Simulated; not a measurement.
# As4BrO6K, PBE: a self-consistent calculation at fixed positions

Program: an electronic-structure code (development build), plane waves with its own PAW datasets. The cell is strained, with displaced atoms. It was generated, and needn't be a real material.

## Input

Lengths are in Å, energies in eV and positions fractional. Keys for the starting density, mixing and convergence are left out.

```yaml
crystal:
  lattice:
    - [2.601095, 4.702436, 0.063979]
    - [-2.581328, 4.691023, 0.042799]
    - [0.036119, 0.10513, 9.102091]
  atoms:
    - { symbol: As, position: [0.356782, 0.329813, 0.210584] }
    - { symbol: As, position: [0.692687, 0.669437, 0.191603] }
    - { symbol: As, position: [0.323338, 0.313345, 0.760675] }
    - { symbol: As, position: [0.641355, 0.692979, 0.81935] }
    - { symbol: Br, position: [0.972317, 0.03066, 0.021128] }
    - { symbol: O, position: [0.480632, 0.505086, 0.310625] }
    - { symbol: O, position: [0.479677, 0.035629, 0.321052] }
    - { symbol: O, position: [0.994891, 0.545903, 0.335736] }
    - { symbol: O, position: [0.022322, 0.4941, 0.70164] }
    - { symbol: O, position: [0.52086, 0.004851, 0.655379] }
    - { symbol: O, position: [0.534881, 0.49107, 0.695091] }
    - { symbol: K, position: [0.969522, 0.004786, 0.511506] }
kpoints:
  mp_grid: { grid: [4, 4, 2], shift: [0.5, 0.5, 0.5] }
magnetization:
  spin_polarized: false
scf:
  occupations: { method: fermi_dirac }
  lower_state_search: "off"
hamiltonian:
  pseudopotentials: { kind: paw }
  xc: pbe
basis:
  ecutwfc: 420
```

## Result

- Free energy: -27146.5212 eV per cell, -2262.2101 eV per atom (its zero depends on the PAW datasets)
- Energy extrapolated to zero smearing: -27146.5211 eV per cell
- Valence electrons: 112
- k-points at the start of the run: 16
- Spin: not polarised

Electrons near each atom are the smooth valence density's integral over a sphere (radii in Å: As 1.40, Br 1.40, O 0.95, K 1.40). The spheres may overlap, only waves up to 11 Å⁻¹ are summed, and the values aren't ionic charges.

| Atom | Electrons |
|---|---|
| As 1 | 15.53 |
| As 2 | 13.99 |
| As 3 | 16.54 |
| As 4 | 14.03 |
| Br 5 | 6.01 |
| O 6 | 5.74 |
| O 7 | 5.76 |
| O 8 | 5.60 |
| O 9 | 6.08 |
| O 10 | 5.74 |
| O 11 | 5.67 |
| K 12 | 7.81 |

Long-wave Fourier components of the smooth valence density, as its integral over the cell times exp(-iG·r), in electrons:

| h k l | d, Å | Re | Im |
|---|---|---|---|
| 0 0 1 | 9.100 | -1.18 | -0.09 |
| 1 1 0 | 4.696 | -25.8 | 4.72 |
| 0 0 2 | 4.550 | -47.9 | -3.98 |
| 1 0 0 | 4.545 | -24.0 | 2.33 |
| 0 1 0 | 4.529 | -19.7 | -1.31 |
| 1 1 1 | 4.212 | 0.70 | -8.40 |
| 1 1 -1 | 4.135 | -7.12 | -4.66 |
| 1 0 1 | 4.096 | -2.60 | 3.68 |
| 0 1 1 | 4.061 | -3.39 | 5.46 |
| 0 1 -1 | 4.048 | -6.19 | 2.62 |
| 1 0 -1 | 4.037 | -5.70 | 4.30 |
| 1 1 2 | 3.306 | 34.8 | -5.75 |
| 1 0 2 | 3.245 | 30.5 | 5.94 |
| 1 1 -2 | 3.231 | 26.6 | -4.56 |

This state isn't known to be the ground state.
